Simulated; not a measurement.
# Sm2Rh4, PBE: a self-consistent calculation at fixed positions

Program: an electronic-structure code (development build), plane waves with its own PAW datasets. The cell matches entry 1538084 of the Crystallography Open Database, at 0.967 times its volume per atom.

## Input

Lengths are in Å, energies in eV and positions fractional. Keys for the starting density, mixing and convergence are left out.

```yaml
crystal:
  lattice:
    - [0.0, 3.72762594, 3.72762594]
    - [3.72762594, 0.0, 3.72762594]
    - [3.72762594, 3.72762594, 0.0]
  atoms:
    - { symbol: Sm, position: [0.0, 0.0, 0.0], spin: 5.0 }
    - { symbol: Sm, position: [0.25, 0.25, 0.25], spin: 5.0 }
    - { symbol: Rh, position: [0.625, 0.625, 0.625], spin: 1.0 }
    - { symbol: Rh, position: [0.125, 0.625, 0.625], spin: 1.0 }
    - { symbol: Rh, position: [0.625, 0.625, 0.125], spin: 1.0 }
    - { symbol: Rh, position: [0.625, 0.125, 0.625], spin: 1.0 }
kpoints:
  mp_grid: { grid: [4, 4, 4], shift: [0.0, 0.0, 0.0] }
magnetization:
  spin_polarized: true
scf:
  occupations: { method: fermi_dirac, width: 0.0293 }
hamiltonian:
  pseudopotentials: { kind: paw }
  xc: pbe
basis:
  ecutwfc: 420
```

## Result

- Free energy: -42103.3982 eV per cell, -7017.2330 eV per atom (its zero depends on the PAW datasets)
- Energy extrapolated to zero smearing: -42103.3629 eV per cell
- Valence electrons: 100
- k-points at the start of the run: 36 (the crystal's symmetry wasn't imposed)
- Spin: collinear
- Total spin moment of the cell: about 10.3 μB

Electrons near each atom are the smooth valence density's integral over a sphere (radii in Å: Sm 1.40, Rh 1.40). The spheres may overlap, only waves up to 11 Å⁻¹ are summed, and the values aren't ionic charges. The spin moments are the program's own, from other spheres that don't overlap.

| Atom | Electrons | Spin moment, μB |
|---|---|---|
| Sm 1 | 13.91 | 5.46 |
| Sm 2 | 13.91 | 5.46 |
| Rh 3 | 16.46 | -0.27 |
| Rh 4 | 16.46 | -0.27 |
| Rh 5 | 16.46 | -0.27 |
| Rh 6 | 16.46 | -0.27 |

Long-wave Fourier components of the smooth valence density, as its integral over the cell times exp(-iG·r), in electrons:

| h k l | d, Å | Re | Im |
|---|---|---|---|
| 0 0 1 | 4.304 | -7.51 | 7.51 |
| 0 1 0 | 4.304 | -7.51 | 7.51 |
| 1 0 0 | 4.304 | -7.51 | 7.51 |
| 1 1 1 | 4.304 | -7.51 | -7.51 |
| 0 1 -1 | 2.636 | 15.0 | 0.00 |
| 1 0 -1 | 2.636 | 15.0 | 0.00 |
| 1 1 2 | 2.636 | 15.0 | 0.00 |
| 1 -1 0 | 2.636 | 15.0 | 0.00 |
| 1 2 1 | 2.636 | 15.0 | 0.00 |
| 2 1 1 | 2.636 | 15.0 | 0.00 |
| 0 1 2 | 2.248 | 17.3 | 17.3 |
| 0 2 1 | 2.248 | 17.3 | 17.3 |
| 1 0 2 | 2.248 | 17.3 | 17.3 |
| 1 1 -1 | 2.248 | 17.3 | -17.3 |

This state isn't known to be the ground state. An open f shell has many self-consistent states, and a run often ends in a higher one.
